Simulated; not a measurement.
# Pb3Th, revPBE: a self-consistent calculation at fixed positions

Program: an electronic-structure code (development build), plane waves with its own PAW datasets. The cell is strained, with displaced atoms. It was generated, and needn't be a real material.

## Input

Lengths are in Å, energies in eV and positions fractional. Keys for the starting density, mixing and convergence are left out.

```yaml
crystal:
  lattice:
    - [4.832782, -0.00117, -0.027707]
    - [-0.00117, 4.772949, 0.029939]
    - [-0.027707, 0.029939, 4.80117]
  atoms:
    - { symbol: Pb, position: [0.992244, 0.434596, 0.558447] }
    - { symbol: Pb, position: [0.554615, 0.964673, 0.465779] }
    - { symbol: Pb, position: [0.462297, 0.452006, 0.92705] }
    - { symbol: Th, position: [0.065998, 0.973456, 0.970186] }
kpoints:
  mp_grid: { grid: [4, 4, 4], shift: [0.0, 0.0, 0.0] }
magnetization:
  spin_polarized: false
scf:
  occupations: { method: cold, width: 0.1057 }
  lower_state_search: "off"
hamiltonian:
  pseudopotentials: { kind: paw }
  xc: revpbe
basis:
  ecutwfc: 420
```

## Result

- Free energy: -48997.5949 eV per cell, -12249.3987 eV per atom (its zero depends on the PAW datasets)
- Energy extrapolated to zero smearing: -48997.5960 eV per cell
- Valence electrons: 54
- k-points at the start of the run: 36
- Spin: not polarised

Electrons near each atom are the smooth valence density's integral over a sphere (radii in Å: Pb 1.40, Th 1.40). The spheres may overlap, only waves up to 11 Å⁻¹ are summed, and the values aren't ionic charges.

| Atom | Electrons |
|---|---|
| Pb 1 | 12.24 |
| Pb 2 | 12.13 |
| Pb 3 | 12.23 |
| Th 4 | 8.63 |

Long-wave Fourier components of the smooth valence density, as its integral over the cell times exp(-iG·r), in electrons:

| h k l | d, Å | Re | Im |
|---|---|---|---|
| 1 0 0 | 4.832 | -2.98 | -1.44 |
| 0 0 1 | 4.801 | -3.53 | 7.68 |
| 0 1 0 | 4.773 | -2.24 | -3.85 |
| 1 0 -1 | 3.425 | -5.01 | -8.89 |
| 0 1 1 | 3.406 | -0.88 | -7.37 |
| 1 -1 0 | 3.396 | -2.66 | 4.35 |
| 1 1 0 | 3.395 | -4.17 | 0.35 |
| 1 0 1 | 3.386 | -1.59 | -4.88 |
| 0 1 -1 | 3.364 | -6.07 | 6.93 |
| 1 -1 -1 | 2.795 | 20.2 | -10.6 |
| 1 1 1 | 2.773 | 20.5 | 6.82 |
| 1 1 -1 | 2.771 | 20.7 | 1.95 |
| 1 -1 1 | 2.751 | 20.6 | -5.40 |
| 2 0 0 | 2.416 | 16.7 | -2.05 |

This state isn't known to be the ground state.
